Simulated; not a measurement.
# P2Ca2Ag2, PBE: a self-consistent calculation at fixed positions

Program: an electronic-structure code (development build), plane waves with its own PAW datasets. The cell is a known structure type with other elements put in, at an estimated volume. It was generated, and needn't be a real material.

## Input

Lengths are in Å, energies in eV and positions fractional. Keys for the starting density, mixing and convergence are left out.

```yaml
crystal:
  lattice:
    - [4.321667, 0.0, 0.0]
    - [-2.160834, 3.742677, 0.0]
    - [0.0, 0.0, 8.066981]
  atoms:
    - { symbol: P, position: [0.3333, 0.6667, 0.25] }
    - { symbol: P, position: [0.6666, 0.3333, 0.75] }
    - { symbol: Ca, position: [0.0, 0.0, 0.0] }
    - { symbol: Ca, position: [0.0, 0.0, 0.5] }
    - { symbol: Ag, position: [0.3333, 0.6667, 0.75] }
    - { symbol: Ag, position: [0.6666, 0.3333, 0.25] }
kpoints:
  mp_grid: { grid: [5, 5, 3], shift: [0.0, 0.0, 0.5] }
magnetization:
  spin_polarized: false
scf:
  occupations: { method: fermi_dirac }
  lower_state_search: "off"
hamiltonian:
  pseudopotentials: { kind: paw }
  xc: pbe
basis:
  ecutwfc: 420
```

## Result

- Free energy: -20330.6276 eV per cell, -3388.4379 eV per atom (its zero depends on the PAW datasets)
- Energy extrapolated to zero smearing: -20330.6153 eV per cell
- Valence electrons: 68
- k-points at the start of the run: 18
- Spin: not polarised

Electrons near each atom are the smooth valence density's integral over a sphere (radii in Å: P 1.39, Ca 1.40, Ag 1.40). The spheres may overlap, only waves up to 11 Å⁻¹ are summed, and the values aren't ionic charges.

| Atom | Electrons |
|---|---|
| P 1 | 4.56 |
| P 2 | 4.56 |
| Ca 3 | 8.39 |
| Ca 4 | 8.39 |
| Ag 5 | 18.25 |
| Ag 6 | 18.25 |

Long-wave Fourier components of the smooth valence density, as the integral over the cell of the density times exp(-iG·r), in electrons:

| h k l | d, Å | Re | Im |
|---|---|---|---|
| 0 0 2 | 4.034 | -22.0 | 0.00 |
| 0 1 0 | 3.743 | -4.01 | 0.00 |
| 1 0 0 | 3.743 | -4.02 | -0.01 |
| 1 -1 0 | 3.743 | -4.02 | -0.01 |
| 0 1 1 | 3.395 | -19.7 | 0.00 |
| 0 1 -1 | 3.395 | 19.7 | 0.00 |
| 1 0 1 | 3.395 | 19.7 | 0.01 |
| 1 0 -1 | 3.395 | -19.7 | -0.01 |
| 1 -1 1 | 3.395 | -19.7 | -0.01 |
| 1 -1 -1 | 3.395 | 19.7 | 0.01 |
| 0 1 2 | 2.744 | 23.5 | 0.00 |
| 0 1 -2 | 2.744 | 23.5 | 0.00 |
| 1 0 2 | 2.744 | 23.5 | 0.00 |
| 1 0 -2 | 2.744 | 23.5 | 0.00 |

This state isn't known to be the ground state.
